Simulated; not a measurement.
# YbPt3, HSE06: a self-consistent calculation at fixed positions

Program: an electronic-structure code (development build), plane waves with its own PAW datasets. The cell matches entry 1537896 of the Crystallography Open Database, at 0.987 times its volume per atom.

## Input

Lengths are in Å, energies in eV and positions fractional. Keys for the starting density, mixing and convergence are left out.

```yaml
crystal:
  lattice:
    - [4.01472636, 0.0, 0.0]
    - [0.0, 4.01472636, 0.0]
    - [0.0, 0.0, 4.01472636]
  atoms:
    - { symbol: Yb, position: [0.0, 0.0, 0.0], spin: 1.0 }
    - { symbol: Pt, position: [0.0, 0.5, 0.5] }
    - { symbol: Pt, position: [0.5, 0.0, 0.5] }
    - { symbol: Pt, position: [0.5, 0.5, 0.0] }
kpoints:
  mp_grid: { grid: [5, 5, 5], shift: [0, 0, 0] }
magnetization:
  spin_polarized: true
scf:
  occupations: { method: fermi_dirac, width: 0.0804 }
hamiltonian:
  pseudopotentials: { kind: paw }
  xc: hse06
basis:
  ecutwfc: 420
```

## Result

- Free energy: -51373.2073 eV per cell, -12843.3018 eV per atom (its zero depends on the PAW datasets)
- Energy extrapolated to zero smearing: -51373.1942 eV per cell
- Valence electrons: 78
- k-points at the start of the run: 10
- Spin: collinear
- Total spin moment of the cell: about 1.0 μB

Electrons near each atom are the smooth valence density's integral over a sphere (radii in Å: Yb 1.40, Pt 1.40). The spheres may overlap, only waves up to 11 Å⁻¹ are summed, and the values aren't ionic charges. The spin moments are the program's own, from other spheres that don't overlap.

| Atom | Electrons | Spin moment, μB |
|---|---|---|
| Yb 1 | 22.20 | 1.00 |
| Pt 2 | 17.16 | 0.00 |
| Pt 3 | 17.16 | 0.00 |
| Pt 4 | 17.16 | 0.00 |

Long-wave Fourier components of the smooth valence density, as its integral over the cell times exp(-iG·r), in electrons:

| h k l | d, Å | Re | Im |
|---|---|---|---|
| 0 0 1 | 4.015 | 5.38 | 0.00 |
| 0 1 0 | 4.015 | 5.38 | 0.00 |
| 1 0 0 | 4.015 | 5.38 | 0.00 |
| 0 1 1 | 2.839 | 5.36 | 0.00 |
| 0 1 -1 | 2.839 | 5.36 | 0.00 |
| 1 0 1 | 2.839 | 5.36 | 0.00 |
| 1 0 -1 | 2.839 | 5.36 | 0.00 |
| 1 1 0 | 2.839 | 5.36 | 0.00 |
| 1 -1 0 | 2.839 | 5.36 | 0.00 |
| 1 1 1 | 2.318 | 37.6 | 0.00 |
| 1 1 -1 | 2.318 | 37.6 | 0.00 |
| 1 -1 1 | 2.318 | 37.6 | 0.00 |
| 1 -1 -1 | 2.318 | 37.6 | 0.00 |
| 0 0 2 | 2.007 | 31.0 | 0.00 |

This state isn't known to be the ground state.
